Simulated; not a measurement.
# NdSe2Rb, PBE with spin-orbit coupling: a self-consistent calculation at fixed positions

Program: an electronic-structure code (development build), plane waves with its own PAW datasets. The cell is a known structure type with other elements put in, then strained and with its atoms displaced. It was generated, and needn't be a real material.

## Input

Lengths are in Å, energies in eV and positions fractional. Keys for the starting density, mixing and convergence are left out.

```yaml
crystal:
  lattice:
    - [2.22292, -3.602641, 0.014733]
    - [-2.295693, 1.127906, 8.105668]
    - [-2.130578, -3.549327, 0.071644]
  atoms:
    - { symbol: Nd, position: [0.998551, 0.49901, 0.478397], spin: 3, spin_axis: [-0.51459, -0.85726, 0.0173] }
    - { symbol: Se, position: [0.460883, 0.698734, 0.702388] }
    - { symbol: Se, position: [0.507805, 0.284474, 0.193746] }
    - { symbol: Rb, position: [0.074688, 0.994284, 0.916141] }
kpoints:
  mp_grid: { grid: [5, 3, 5], shift: [0.0, 0.5, 0.5] }
magnetization:
  noncollinear: true
  spin_orbit: true
scf:
  occupations: { method: fermi_dirac, width: 0.0232 }
hamiltonian:
  pseudopotentials: { kind: paw_fr }
  xc: pbe
basis:
  ecutwfc: 420
```

## Result

- Free energy: -21551.1667 eV per cell, -5387.7917 eV per atom (its zero depends on the PAW datasets)
- Energy extrapolated to zero smearing: -21551.1667 eV per cell
- Valence electrons: 55
- k-points at the start of the run: 75
- Spin: spinor wavefunctions
- Total spin moment of the cell: about (-2.8, 0.2, -0.5) μB

Electrons near each atom are the smooth valence density's integral over a sphere (radii in Å: Nd 1.40, Se 1.40, Rb 1.40). The spheres may overlap, only waves up to 11 Å⁻¹ are summed, and the values aren't ionic charges. The spin moments are the program's own, under a smooth weight round each atom that overlaps its neighbours', so an atom can show some of a neighbour's spin and they needn't add up to the total.

| Atom | Electrons | Spin moment (x, y, z), μB |
|---|---|---|
| Nd 1 | 11.48 | -2.74, 0.21, -0.44 |
| Se 2 | 15.13 | 0.04, 0.00, 0.01 |
| Se 3 | 15.08 | 0.04, 0.00, 0.01 |
| Rb 4 | 7.48 | 0.00, 0.00, 0.00 |

Long-wave Fourier components of the smooth valence density, as its integral over the cell times exp(-iG·r), in electrons:

| h k l | d, Å | Re | Im |
|---|---|---|---|
| 0 1 0 | 8.088 | -12.5 | -0.24 |
| 0 2 0 | 4.044 | -7.63 | -1.82 |
| 1 -1 0 | 3.721 | -0.56 | -2.44 |
| 0 0 1 | 3.615 | -2.83 | 1.73 |
| 1 0 0 | 3.581 | -11.5 | -4.60 |
| 0 1 1 | 3.552 | -9.78 | -4.91 |
| 1 0 1 | 3.548 | -0.05 | 0.38 |
| 1 -1 1 | 3.407 | -9.44 | -7.37 |
| 1 -2 0 | 3.211 | 32.2 | -2.52 |
| 1 1 1 | 3.112 | 29.5 | 11.0 |
| 0 1 -1 | 3.096 | 31.2 | -8.71 |
| 0 2 1 | 2.980 | 6.66 | 5.86 |
| 1 1 0 | 2.958 | 5.98 | -0.49 |
| 1 -2 1 | 2.846 | 5.93 | 1.84 |

This state isn't known to be the ground state. An open f shell has many self-consistent states, and a run often ends in a higher one.
